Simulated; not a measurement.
# O6Au2H6, a composed functional: a self-consistent calculation at fixed positions

Program: an electronic-structure code (development build), plane waves with its own PAW datasets. The cell is a known structure type with other elements put in, at an estimated volume. It was generated, and needn't be a real material.

## Input

Lengths are in Å, energies in eV and positions fractional. Keys for the starting density, mixing and convergence are left out.

```yaml
crystal:
  lattice:
    - [6.11889, 0.0, 0.0]
    - [-3.059445, 5.299119, 0.0]
    - [0.0, 0.0, 3.469585]
  atoms:
    - { symbol: O, position: [0.3951, 0.3112, 0.25] }
    - { symbol: O, position: [0.0839, 0.3951, 0.75] }
    - { symbol: O, position: [0.6888, 0.0839, 0.25] }
    - { symbol: O, position: [0.6049, 0.6888, 0.75] }
    - { symbol: O, position: [0.9161, 0.6049, 0.25] }
    - { symbol: O, position: [0.3112, 0.9161, 0.75] }
    - { symbol: Au, position: [0.33333, 0.66667, 0.25] }
    - { symbol: Au, position: [0.66666, 0.33333, 0.75] }
    - { symbol: H, position: [0.277054, 0.135931, 0.25] }
    - { symbol: H, position: [0.141123, 0.277054, 0.75] }
    - { symbol: H, position: [0.864069, 0.141123, 0.25] }
    - { symbol: H, position: [0.722946, 0.864069, 0.75] }
    - { symbol: H, position: [0.858877, 0.722946, 0.25] }
    - { symbol: H, position: [0.135931, 0.858877, 0.75] }
kpoints:
  mp_grid: { grid: [4, 4, 5], shift: [0.0, 0.0, 0.0] }
magnetization:
  spin_polarized: false
scf:
  occupations: { method: fermi_dirac }
  lower_state_search: "off"
hamiltonian:
  pseudopotentials: { kind: paw }
  xc: { exchange: slater, correlation: vwn5 }
basis:
  ecutwfc: 420
```

## Result

- Free energy: -29144.8293 eV per cell, -2081.7735 eV per atom (its zero depends on the PAW datasets)
- Energy extrapolated to zero smearing: -29144.6358 eV per cell
- Valence electrons: 80
- k-points at the start of the run: 12
- Spin: not polarised

Electrons near each atom are the smooth valence density's integral over a sphere (radii in Å: O 0.95, Au 1.40, H 0.66). The spheres may overlap, only waves up to 11 Å⁻¹ are summed, and the values aren't ionic charges.

| Atom | Electrons |
|---|---|
| O 1 | 5.72 |
| O 2 | 5.72 |
| O 3 | 5.72 |
| O 4 | 5.72 |
| O 5 | 5.72 |
| O 6 | 5.72 |
| Au 7 | 17.56 |
| Au 8 | 17.56 |
| H 9 | 1.11 |
| H 10 | 1.11 |
| H 11 | 1.11 |
| H 12 | 1.11 |
| H 13 | 1.11 |
| H 14 | 1.11 |

Long-wave Fourier components of the smooth valence density, as its integral over the cell times exp(-iG·r), in electrons:

| h k l | d, Å | Re | Im |
|---|---|---|---|
| 1 0 0 | 5.299 | -17.6 | 0.00 |
| 1 -1 0 | 5.299 | -17.6 | 0.00 |
| 0 1 0 | 5.299 | -17.6 | 0.00 |
| 2 -1 0 | 3.059 | 12.7 | 0.00 |
| 1 1 0 | 3.059 | 12.7 | 0.00 |
| 1 -2 0 | 3.059 | 12.7 | 0.00 |
| 0 1 1 | 2.903 | 11.9 | 0.00 |
| 0 1 -1 | 2.903 | -11.9 | 0.00 |
| 1 0 1 | 2.903 | -11.9 | 0.00 |
| 1 0 -1 | 2.903 | 11.9 | 0.00 |
| 1 -1 1 | 2.903 | 11.9 | 0.00 |
| 1 -1 -1 | 2.903 | -11.9 | 0.00 |
| 2 0 0 | 2.650 | -11.4 | 0.00 |
| 2 -2 0 | 2.650 | -11.4 | 0.00 |

This state isn't known to be the ground state.
